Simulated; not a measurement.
# Cd2As2Zn, RPBE: a self-consistent calculation at fixed positions

Program: an electronic-structure code (development build), plane waves with its own PAW datasets. The cell is a known structure type with other elements put in, at an estimated volume. It was generated, and needn't be a real material.

## Input

Lengths are in Å, energies in eV and positions fractional. Keys for the starting density, mixing and convergence are left out.

```yaml
crystal:
  lattice:
    - [4.396623, 0.0, 0.0]
    - [-2.198312, 3.80759, 0.0]
    - [0.0, 0.0, 7.049185]
  atoms:
    - { symbol: Cd, position: [0.3333, 0.6667, 0.36944] }
    - { symbol: Cd, position: [0.6667, 0.3333, 0.63056] }
    - { symbol: As, position: [0.3333, 0.6667, 0.76793] }
    - { symbol: As, position: [0.6667, 0.3333, 0.23207] }
    - { symbol: Zn, position: [0.0, 0.0, 0.0] }
kpoints:
  mp_grid: { grid: [5, 5, 3], shift: [0.0, 0.0, 0.0] }
magnetization:
  spin_polarized: false
scf:
  occupations: { method: fermi_dirac }
  lower_state_search: "off"
hamiltonian:
  pseudopotentials: { kind: paw }
  xc: rpbe
basis:
  ecutwfc: 420
```

## Result

- Free energy: -29573.5301 eV per cell, -5914.7060 eV per atom (its zero depends on the PAW datasets)
- Energy extrapolated to zero smearing: -29573.4994 eV per cell
- Valence electrons: 82
- k-points at the start of the run: 24
- Spin: not polarised

Electrons near each atom are the smooth valence density's integral over a sphere (radii in Å: Cd 1.40, As 1.40, Zn 1.40). The spheres may overlap, only waves up to 11 Å⁻¹ are summed, and the values aren't ionic charges.

| Atom | Electrons |
|---|---|
| Cd 1 | 18.75 |
| Cd 2 | 18.75 |
| As 3 | 13.99 |
| As 4 | 13.99 |
| Zn 5 | 10.79 |

Long-wave Fourier components of the smooth valence density, as its integral over the cell times exp(-iG·r), in electrons:

| h k l | d, Å | Re | Im |
|---|---|---|---|
| 0 0 1 | 7.049 | -10.9 | 0.00 |
| 0 1 0 | 3.808 | -17.5 | 0.00 |
| 1 0 0 | 3.808 | -17.5 | 0.00 |
| 1 -1 0 | 3.808 | -17.6 | 0.00 |
| 0 0 2 | 3.525 | -14.6 | 0.00 |
| 0 1 1 | 3.350 | 17.1 | 0.00 |
| 0 1 -1 | 3.350 | 17.8 | 0.00 |
| 1 0 1 | 3.350 | 17.8 | 0.00 |
| 1 0 -1 | 3.350 | 17.1 | 0.00 |
| 1 -1 1 | 3.350 | 17.2 | 0.00 |
| 1 -1 -1 | 3.350 | 17.8 | 0.00 |
| 0 1 2 | 2.587 | -6.97 | 0.00 |
| 0 1 -2 | 2.587 | 41.5 | 0.00 |
| 1 0 2 | 2.587 | 41.5 | 0.00 |

This state isn't known to be the ground state.
